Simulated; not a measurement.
# K2NiO2Se3Lu3, a composed functional: a self-consistent calculation at fixed positions

Program: an electronic-structure code (development build), plane waves with its own PAW datasets. The cell is a stack of two films. It was generated, and needn't be a real material.

## Input

Lengths are in Å, energies in eV and positions fractional. Keys for the starting density, mixing and convergence are left out.

```yaml
crystal:
  lattice:
    - [3.877358, -0.000544, 0.011249]
    - [-0.000544, 3.875045, 0.027749]
    - [0.044207, 0.109044, 15.268845]
  atoms:
    - { symbol: K, position: [0.557117, 0.907584, 0.072729] }
    - { symbol: K, position: [0.55703, 0.924907, 0.338523] }
    - { symbol: Ni, position: [0.072392, 0.412868, 0.214363] }
    - { symbol: O, position: [0.068032, 0.395443, 0.315173] }
    - { symbol: O, position: [0.044707, 0.417448, 0.104678] }
    - { symbol: Se, position: [0.817678, 0.048689, 0.534589] }
    - { symbol: Se, position: [0.346071, 0.574365, 0.715832] }
    - { symbol: Se, position: [0.808722, 0.032985, 0.892666] }
    - { symbol: Lu, position: [0.309855, 0.571095, 0.529522] }
    - { symbol: Lu, position: [0.852449, 0.046537, 0.708243] }
    - { symbol: Lu, position: [0.339676, 0.569007, 0.888094] }
kpoints:
  mp_grid: { grid: [5, 5, 2], shift: [0.5, 0.0, 0.5] }
magnetization:
  spin_polarized: true
scf:
  occupations: { method: fermi_dirac }
hamiltonian:
  pseudopotentials: { kind: paw }
  xc:
    exchange: { pbe: { weight: 1.0, kappa: 0.846, mu: 0.1333 } }
    correlation: lyp
basis:
  ecutwfc: 420
```

## Result

- Free energy: -70041.6603 eV per cell, -6367.4237 eV per atom (its zero depends on the PAW datasets)
- Energy extrapolated to zero smearing: -70041.5880 eV per cell
- Valence electrons: 171
- k-points at the start of the run: 25
- Spin: collinear
- Total spin moment of the cell: about 1.9 μB

Electrons near each atom are the smooth valence density's integral over a sphere (radii in Å: K 1.40, Ni 1.38, O 0.95, Se 1.40, Lu 1.40). The spheres may overlap, only waves up to 11 Å⁻¹ are summed, and the values aren't ionic charges. The spin moments are the program's own, from other spheres that don't overlap.

| Atom | Electrons | Spin moment, μB |
|---|---|---|
| K 1 | 7.89 | 0.00 |
| K 2 | 7.89 | 0.00 |
| Ni 3 | 19.37 | 1.07 |
| O 4 | 5.80 | 0.26 |
| O 5 | 5.63 | 0.27 |
| Se 6 | 15.37 | 0.00 |
| Se 7 | 15.40 | 0.00 |
| Se 8 | 15.35 | 0.00 |
| Lu 9 | 22.98 | 0.00 |
| Lu 10 | 23.11 | 0.00 |
| Lu 11 | 23.08 | 0.00 |

Long-wave Fourier components of the smooth valence density, as its integral over the cell times exp(-iG·r), in electrons:

| h k l | d, Å | Re | Im |
|---|---|---|---|
| 0 0 1 | 15.268 | -8.65 | 34.9 |
| 0 0 2 | 7.634 | -8.07 | -3.13 |
| 0 0 3 | 5.089 | -21.3 | 26.1 |
| 1 0 0 | 3.877 | 8.39 | -11.9 |
| 0 1 0 | 3.875 | -14.0 | 2.92 |
| 0 0 4 | 3.817 | 9.63 | 8.34 |
| 0 1 1 | 3.769 | -16.4 | 13.6 |
| 1 0 1 | 3.763 | -8.18 | -12.3 |
| 1 0 -1 | 3.753 | 6.14 | 13.1 |
| 0 1 -1 | 3.743 | 8.79 | -15.6 |
| 0 1 2 | 3.475 | -5.43 | 12.6 |
| 1 0 2 | 3.465 | -16.9 | -18.5 |
| 1 0 -2 | 3.449 | -23.8 | 12.2 |
| 0 1 -2 | 3.435 | 9.71 | 14.5 |

This state isn't known to be the ground state.
